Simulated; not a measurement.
# H4Ce2, a composed functional: a self-consistent calculation at fixed positions

Program: an electronic-structure code (development build), plane waves with its own PAW datasets. The cell is a known structure type with other elements put in, at an estimated volume. It was generated, and needn't be a real material.

## Input

Lengths are in Å, energies in eV and positions fractional. Keys for the starting density, mixing and convergence are left out.

```yaml
crystal:
  lattice:
    - [0.0, 3.676892, 0.0]
    - [3.676892, 0.0, 0.0]
    - [1.838446, 1.838446, -6.122255]
  atoms:
    - { symbol: H, position: [0.4167, 0.4167, 0.1666] }
    - { symbol: H, position: [0.1667, 0.6667, 0.6666] }
    - { symbol: H, position: [0.3333, 0.8333, 0.3334] }
    - { symbol: H, position: [0.5833, 0.5833, 0.8334] }
    - { symbol: Ce, position: [0.0, 0.0, 0.0] }
    - { symbol: Ce, position: [0.75, 0.25, 0.5] }
kpoints:
  mp_grid: { grid: [5, 5, 3], shift: [0.5, 0.5, 0.0] }
magnetization:
  spin_polarized: false
scf:
  occupations: { method: fermi_dirac }
  lower_state_search: "off"
hamiltonian:
  pseudopotentials: { kind: paw }
  xc: { exchange: slater, correlation: pbe }
basis:
  ecutwfc: 420
```

## Result

- Free energy: -12723.9515 eV per cell, -2120.6586 eV per atom (its zero depends on the PAW datasets)
- Energy extrapolated to zero smearing: -12723.7254 eV per cell
- Valence electrons: 28
- k-points at the start of the run: 24
- Spin: not polarised

Electrons near each atom are the smooth valence density's integral over a sphere (radii in Å: H 0.66, Ce 1.40). The spheres may overlap, only waves up to 11 Å⁻¹ are summed, and the values aren't ionic charges.

| Atom | Electrons |
|---|---|
| H 1 | 0.51 |
| H 2 | 0.51 |
| H 3 | 0.51 |
| H 4 | 0.51 |
| Ce 5 | 9.30 |
| Ce 6 | 9.30 |

Long-wave Fourier components of the smooth valence density, as its integral over the cell times exp(-iG·r), in electrons:

| h k l | d, Å | Re | Im |
|---|---|---|---|
| 0 1 0 | 3.522 | 4.54 | -4.54 |
| 0 1 1 | 3.522 | 4.54 | 4.54 |
| 1 0 0 | 3.522 | 4.54 | 4.54 |
| 1 0 1 | 3.522 | 4.54 | -4.54 |
| 0 0 2 | 3.061 | 7.98 | 0.00 |
| 0 1 2 | 2.732 | 3.76 | -3.76 |
| 0 1 -1 | 2.732 | 3.76 | 3.76 |
| 1 0 2 | 2.732 | 3.76 | 3.76 |
| 1 0 -1 | 2.732 | 3.76 | -3.76 |
| 1 1 0 | 2.393 | 6.58 | 0.00 |
| 1 1 2 | 2.393 | 6.58 | 0.00 |
| 1 -1 1 | 2.393 | 6.58 | 0.00 |
| 1 -1 -1 | 2.393 | 6.58 | 0.00 |
| 0 1 3 | 2.038 | 2.36 | 2.36 |

This state isn't known to be the ground state.
